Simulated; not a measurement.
# Ce4Si4Os4, PBE: a self-consistent calculation at fixed positions

Program: an electronic-structure code (development build), plane waves with its own PAW datasets. The cell is strained, with displaced atoms. It was generated, and needn't be a real material.

## Input

Lengths are in Å, energies in eV and positions fractional. Keys for the starting density, mixing and convergence are left out.

```yaml
crystal:
  lattice:
    - [8.328668, 0.024191, -0.036487]
    - [0.012096, 4.141252, -0.056966]
    - [-0.030455, -0.095099, 6.812803]
  atoms:
    - { symbol: Ce, position: [0.12919, 0.236434, 0.674881] }
    - { symbol: Ce, position: [0.625385, 0.26567, 0.664659] }
    - { symbol: Ce, position: [0.392869, 0.731656, 0.309169] }
    - { symbol: Ce, position: [0.878956, 0.770746, 0.340306] }
    - { symbol: Si, position: [0.11843, 0.255793, 0.192123] }
    - { symbol: Si, position: [0.622498, 0.236217, 0.194917] }
    - { symbol: Si, position: [0.377052, 0.767496, 0.84206] }
    - { symbol: Si, position: [0.87932, 0.779099, 0.833593] }
    - { symbol: Os, position: [0.374972, 0.254105, 0.998207] }
    - { symbol: Os, position: [0.862968, 0.250899, 0.992454] }
    - { symbol: Os, position: [0.140374, 0.747092, 0.985979] }
    - { symbol: Os, position: [0.616246, 0.743364, 0.993279] }
kpoints:
  mp_grid: { grid: [2, 4, 3], shift: [0.5, 0.5, 0.5] }
magnetization:
  spin_polarized: false
scf:
  occupations: { method: fermi_dirac }
  lower_state_search: "off"
hamiltonian:
  pseudopotentials: { kind: paw }
  xc: pbe
basis:
  ecutwfc: 420
```

## Result

- Free energy: -74389.8482 eV per cell, -6199.1540 eV per atom (its zero depends on the PAW datasets)
- Energy extrapolated to zero smearing: -74389.4978 eV per cell
- Valence electrons: 128
- k-points at the start of the run: 12
- Spin: not polarised

Electrons near each atom are the smooth valence density's integral over a sphere (radii in Å: Ce 1.40, Si 1.40, Os 1.40). The spheres may overlap, only waves up to 11 Å⁻¹ are summed, and the values aren't ionic charges.

| Atom | Electrons |
|---|---|
| Ce 1 | 9.44 |
| Ce 2 | 9.43 |
| Ce 3 | 9.51 |
| Ce 4 | 9.38 |
| Si 5 | 3.72 |
| Si 6 | 3.93 |
| Si 7 | 4.64 |
| Si 8 | 4.17 |
| Os 9 | 15.33 |
| Os 10 | 15.20 |
| Os 11 | 15.26 |
| Os 12 | 15.28 |

Long-wave Fourier components of the smooth valence density, as its integral over the cell times exp(-iG·r), in electrons:

| h k l | d, Å | Re | Im |
|---|---|---|---|
| 1 0 0 | 8.328 | -3.14 | -0.25 |
| 0 0 1 | 6.811 | 44.4 | 1.92 |
| 1 0 -1 | 5.295 | -3.27 | -4.10 |
| 1 0 1 | 5.250 | -2.23 | -0.58 |
| 2 0 0 | 4.164 | -0.81 | -0.01 |
| 0 1 0 | 4.140 | -0.32 | -0.09 |
| 1 1 0 | 3.716 | 3.60 | -0.49 |
| 1 -1 0 | 3.699 | 0.92 | 1.37 |
| 0 1 -1 | 3.582 | -14.9 | 0.72 |
| 2 0 -1 | 3.567 | -18.4 | 3.35 |
| 2 0 1 | 3.539 | 12.6 | -0.83 |
| 0 1 1 | 3.495 | 13.0 | 1.17 |
| 0 0 2 | 3.405 | 24.1 | 4.12 |
| 1 1 -1 | 3.302 | 1.02 | -1.78 |

This state isn't known to be the ground state.
